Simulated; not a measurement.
# F12Sb2Co, a composed functional: a self-consistent calculation at fixed positions

Program: an electronic-structure code (development build), plane waves with its own PAW datasets. The cell is a crystal's, with a point defect. It was generated, and needn't be a real material.

## Input

Lengths are in Å, energies in eV and positions fractional. Keys for the starting density, mixing and convergence are left out.

```yaml
crystal:
  lattice:
    - [5.200204, 0.009124, -0.010942]
    - [2.580951, 4.940879, -0.017721]
    - [0.116192, 2.681508, 8.539722]
  atoms:
    - { symbol: F, position: [0.947376, 0.243017, 0.560009] }
    - { symbol: F, position: [0.039548, 0.772145, 0.432445] }
    - { symbol: F, position: [0.979374, 0.248821, 0.857701] }
    - { symbol: F, position: [0.033075, 0.751735, 0.14347] }
    - { symbol: Sb, position: [0.233266, 0.995914, 0.760149] }
    - { symbol: Sb, position: [0.777838, 0.017096, 0.233099] }
    - { symbol: F, position: [0.520143, 0.766572, 0.93357] }
    - { symbol: F, position: [0.480505, 0.223588, 0.071353] }
    - { symbol: Co, position: [0.504533, 0.504765, 0.500801] }
    - { symbol: F, position: [0.474566, 0.788435, 0.628338] }
    - { symbol: F, position: [0.531589, 0.219436, 0.371188] }
    - { symbol: F, position: [0.039944, 0.764539, 0.790376] }
    - { symbol: F, position: [0.937937, 0.249874, 0.196691] }
    - { symbol: F, position: [0.398907, 0.245014, 0.685021] }
    - { symbol: F, position: [0.592639, 0.775826, 0.314664] }
kpoints:
  mp_grid: { grid: [4, 4, 2], shift: [0.0, 0.0, 0.5] }
magnetization:
  spin_polarized: false
scf:
  occupations: { method: fermi_dirac, width: 0.0438 }
  lower_state_search: "off"
hamiltonian:
  pseudopotentials: { kind: paw }
  xc: { exchange: rpbe, correlation: pbe }
basis:
  ecutwfc: 420
```

## Result

- Free energy: -27839.5587 eV per cell, -1855.9706 eV per atom (its zero depends on the PAW datasets)
- Energy extrapolated to zero smearing: -27839.5269 eV per cell
- Valence electrons: 131
- k-points at the start of the run: 16
- Spin: not polarised

Electrons near each atom are the smooth valence density's integral over a sphere (radii in Å: F 0.96, Sb 1.40, Co 1.39). The spheres may overlap, only waves up to 11 Å⁻¹ are summed, and the values aren't ionic charges.

| Atom | Electrons |
|---|---|
| F 1 | 6.72 |
| F 2 | 6.73 |
| F 3 | 6.75 |
| F 4 | 6.75 |
| Sb 5 | 14.14 |
| Sb 6 | 14.46 |
| F 7 | 6.73 |
| F 8 | 6.76 |
| Co 9 | 16.02 |
| F 10 | 6.75 |
| F 11 | 6.74 |
| F 12 | 6.70 |
| F 13 | 6.78 |
| F 14 | 6.75 |
| F 15 | 6.73 |

Long-wave Fourier components of the smooth valence density, as the integral over the cell of the density times exp(-iG·r), in electrons:

| h k l | d, Å | Re | Im |
|---|---|---|---|
| 0 0 1 | 8.547 | -16.2 | -0.26 |
| 0 1 1 | 4.770 | 13.3 | -1.12 |
| 0 1 0 | 4.713 | 15.4 | -0.62 |
| 1 0 0 | 4.564 | -9.98 | 1.15 |
| 1 1 0 | 4.542 | 18.4 | -0.90 |
| 1 1 1 | 4.295 | 14.5 | -1.52 |
| 0 0 2 | 4.273 | -12.5 | -1.68 |
| 1 0 -1 | 4.268 | -13.6 | -0.09 |
| 1 0 1 | 3.821 | 43.0 | -0.67 |
| 1 1 -1 | 3.777 | -41.6 | 2.50 |
| 0 1 2 | 3.772 | -42.7 | 0.48 |
| 0 1 -1 | 3.690 | 14.8 | -0.23 |
| 1 1 2 | 3.384 | 15.4 | -2.54 |
| 1 0 -2 | 3.349 | -17.7 | 0.85 |

This state isn't known to be the ground state. Spin polarisation was switched off, and a magnetic state may lie much lower.
